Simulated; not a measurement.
# Hg2Cs4Se4, a composed functional: a self-consistent calculation at fixed positions

Program: an electronic-structure code (development build), plane waves with its own PAW datasets. The cell matches entry 4349600 of the Crystallography Open Database, at 1.007 times its volume per atom.

## Input

Lengths are in Å, energies in eV and positions fractional. Keys for the starting density, mixing and convergence are left out.

```yaml
crystal:
  lattice:
    - [8.204878, 0.0, 0.0]
    - [0.0, 10.355414, 0.0]
    - [0.0, 0.0, 4.722699]
  atoms:
    - { symbol: Hg, position: [0.5, 0.5, 0.0] }
    - { symbol: Hg, position: [0.0, 0.0, 0.0] }
    - { symbol: Cs, position: [0.39222, 0.83311, 0.5] }
    - { symbol: Cs, position: [0.60778, 0.16689, 0.5] }
    - { symbol: Cs, position: [0.89222, 0.66689, 0.5] }
    - { symbol: Cs, position: [0.10778, 0.33311, 0.5] }
    - { symbol: Se, position: [0.23025, 0.59445, 0.0] }
    - { symbol: Se, position: [0.76975, 0.40555, 0.0] }
    - { symbol: Se, position: [0.73025, 0.90555, 0.0] }
    - { symbol: Se, position: [0.26975, 0.09445, 0.0] }
kpoints:
  mp_grid: { grid: [1, 1, 2], shift: [0, 0, 0] }
magnetization:
  spin_polarized: false
scf:
  occupations: { method: gaussian, width: 0.2595 }
hamiltonian:
  pseudopotentials: { kind: paw }
  xc:
    exchange: pbe
    correlation: pbe
    exx: { coeff: 0.319, omega: 0.237 }
basis:
  ecutwfc: 420
```

## Result

The hybrid ran on the mesh above. Its free energy and density were then corrected to a 3×2×4 mesh, by adding the change that a PBE run showed between the two meshes.

- Free energy: -72237.1307 eV per cell, -7223.7131 eV per atom (its zero depends on the PAW datasets)
- Valence electrons: 140
- k-points at the start of the run: 2
- Spin: not polarised

Electrons near each atom are the smooth valence density's integral over a sphere (radii in Å: Hg 1.40, Cs 1.40, Se 1.40). The spheres may overlap, only waves up to 11 Å⁻¹ are summed, and the values aren't ionic charges.

| Atom | Electrons |
|---|---|
| Hg 1 | 18.68 |
| Hg 2 | 18.68 |
| Cs 3 | 6.72 |
| Cs 4 | 6.72 |
| Cs 5 | 6.72 |
| Cs 6 | 6.72 |
| Se 7 | 15.06 |
| Se 8 | 15.06 |
| Se 9 | 15.06 |
| Se 10 | 15.06 |

Long-wave Fourier components of the smooth valence density, as its integral over the cell times exp(-iG·r), in electrons:

| h k l | d, Å | Re | Im |
|---|---|---|---|
| 1 1 0 | 6.431 | 18.8 | 0.00 |
| 1 -1 0 | 6.431 | 18.8 | 0.00 |
| 0 2 0 | 5.178 | 42.7 | 0.00 |
| 0 0 1 | 4.723 | 65.0 | 0.00 |
| 1 2 0 | 4.379 | -38.0 | 0.00 |
| 1 -2 0 | 4.379 | 38.0 | 0.00 |
| 2 0 0 | 4.102 | -16.1 | 0.00 |
| 2 1 0 | 3.814 | -8.39 | 0.00 |
| 2 -1 0 | 3.814 | 8.39 | 0.00 |
| 1 1 1 | 3.807 | 31.1 | 0.00 |
| 1 1 -1 | 3.807 | 31.1 | 0.00 |
| 1 -1 1 | 3.807 | 31.1 | 0.00 |
| 1 -1 -1 | 3.807 | 31.1 | 0.00 |
| 0 2 1 | 3.489 | 53.6 | 0.00 |

This state isn't known to be the ground state.
